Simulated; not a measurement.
# N2Ti2I2, BLYP: a self-consistent calculation at fixed positions

Program: an electronic-structure code (development build), plane waves with its own PAW datasets. The cell matches entry 1537488 of the Crystallography Open Database, at 0.976 times its volume per atom.

## Input

Lengths are in Å, energies in eV and positions fractional. Keys for the starting density, mixing and convergence are left out.

```yaml
crystal:
  lattice:
    - [3.908913, 0.0, 0.0]
    - [0.0, 3.486382, 0.0]
    - [0.0, 0.0, 8.882091]
  atoms:
    - { symbol: "N", position: [0.0, 0.0, 0.97] }
    - { symbol: "N", position: [0.5, 0.5, 0.03] }
    - { symbol: Ti, position: [0.0, 0.5, 0.08] }
    - { symbol: Ti, position: [0.5, 0.0, 0.92] }
    - { symbol: I, position: [0.0, 0.0, 0.315] }
    - { symbol: I, position: [0.5, 0.5, 0.685] }
kpoints:
  mp_grid: { grid: [5, 5, 2], shift: [0.0, 0.5, 0.0] }
magnetization:
  spin_polarized: false
scf:
  occupations: { method: fermi_dirac, width: 0.0141 }
  lower_state_search: "off"
hamiltonian:
  pseudopotentials: { kind: paw }
  xc: blyp
basis:
  ecutwfc: 420
```

## Result

- Free energy: -20850.8034 eV per cell, -3475.1339 eV per atom (its zero depends on the PAW datasets)
- Energy extrapolated to zero smearing: -20850.8034 eV per cell
- Valence electrons: 68
- k-points at the start of the run: 18
- Spin: not polarised

Electrons near each atom are the smooth valence density's integral over a sphere (radii in Å: N 1.02, Ti 1.40, I 1.40). The spheres may overlap, only waves up to 11 Å⁻¹ are summed, and the values aren't ionic charges.

| Atom | Electrons |
|---|---|
| N 1 | 5.05 |
| N 2 | 5.05 |
| Ti 3 | 11.63 |
| Ti 4 | 11.63 |
| I 5 | 15.21 |
| I 6 | 15.21 |

Long-wave Fourier components of the smooth valence density, as its integral over the cell times exp(-iG·r), in electrons:

| h k l | d, Å | Re | Im |
|---|---|---|---|
| 0 0 1 | 8.882 | 16.3 | 0.00 |
| 0 0 2 | 4.441 | -0.22 | 0.00 |
| 1 0 1 | 3.578 | 0.00 | -27.7 |
| 1 0 -1 | 3.578 | 0.00 | 27.7 |
| 0 1 1 | 3.245 | 0.00 | -11.1 |
| 0 1 -1 | 3.245 | 0.00 | 11.1 |
| 0 0 3 | 2.961 | 25.6 | 0.00 |
| 1 0 2 | 2.934 | 0.00 | 4.89 |
| 1 0 -2 | 2.934 | 0.00 | -4.89 |
| 0 1 2 | 2.742 | 0.00 | 27.4 |
| 0 1 -2 | 2.742 | 0.00 | -27.4 |
| 1 1 0 | 2.602 | 11.1 | 0.00 |
| 1 -1 0 | 2.602 | 11.1 | 0.00 |
| 1 1 1 | 2.497 | -11.8 | 0.00 |

This state isn't known to be the ground state.
